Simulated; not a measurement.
# PbTe, r2SCAN: a self-consistent calculation at fixed positions

Program: an electronic-structure code (development build), plane waves with its own PAW datasets. The cell is strained, with displaced atoms. It was generated, and needn't be a real material.

## Input

Lengths are in Å, energies in eV and positions fractional. Keys for the starting density, mixing and convergence are left out.

```yaml
crystal:
  lattice:
    - [-0.004248, 3.202417, 3.208273]
    - [3.203989, -0.001192, 3.205218]
    - [3.204429, 3.199802, -0.001633]
  atoms:
    - { symbol: Pb, position: [0.0138, 0.981396, 0.981243] }
    - { symbol: Te, position: [0.500126, 0.487879, 0.513658] }
kpoints:
  mp_grid: { grid: [5, 5, 5], shift: [0.0, 0.5, 0.5] }
magnetization:
  spin_polarized: false
scf:
  occupations: { method: fermi_dirac }
  lower_state_search: "off"
hamiltonian:
  pseudopotentials: { kind: paw }
  xc: r2scan
basis:
  ecutwfc: 500
```

## Result

- Free energy: -18916.6444 eV per cell, -9458.3222 eV per atom (its zero depends on the PAW datasets)
- Energy extrapolated to zero smearing: -18916.6444 eV per cell
- Valence electrons: 30
- k-points at the start of the run: 63
- Spin: not polarised

Electrons near each atom are the smooth valence density's integral over a sphere (radii in Å: Pb 1.40, Te 1.40). The spheres may overlap, only waves up to 11 Å⁻¹ are summed, and the values aren't ionic charges.

| Atom | Electrons |
|---|---|
| Pb 1 | 11.90 |
| Te 2 | 14.15 |

Long-wave Fourier components of the smooth valence density, as its integral over the cell times exp(-iG·r), in electrons:

| h k l | d, Å | Re | Im |
|---|---|---|---|
| 1 0 0 | 3.705 | -2.14 | -0.77 |
| 0 0 1 | 3.701 | -2.12 | 1.99 |
| 0 1 0 | 3.700 | -2.13 | 0.20 |
| 1 1 1 | 3.698 | -2.20 | 1.43 |
| 1 1 0 | 3.208 | 17.9 | 0.99 |
| 0 1 1 | 3.206 | 17.7 | 1.73 |
| 1 0 1 | 3.202 | 17.8 | -0.62 |
| 1 0 -1 | 2.269 | 12.1 | -0.47 |
| 1 -1 0 | 2.267 | 12.1 | -1.60 |
| 2 1 1 | 2.267 | 12.2 | 0.24 |
| 1 2 1 | 2.266 | 12.0 | 1.83 |
| 0 1 -1 | 2.265 | 12.2 | 1.13 |
| 1 1 2 | 2.264 | 12.0 | 0.70 |
| 2 1 0 | 1.935 | -1.60 | -0.65 |

This state isn't known to be the ground state.
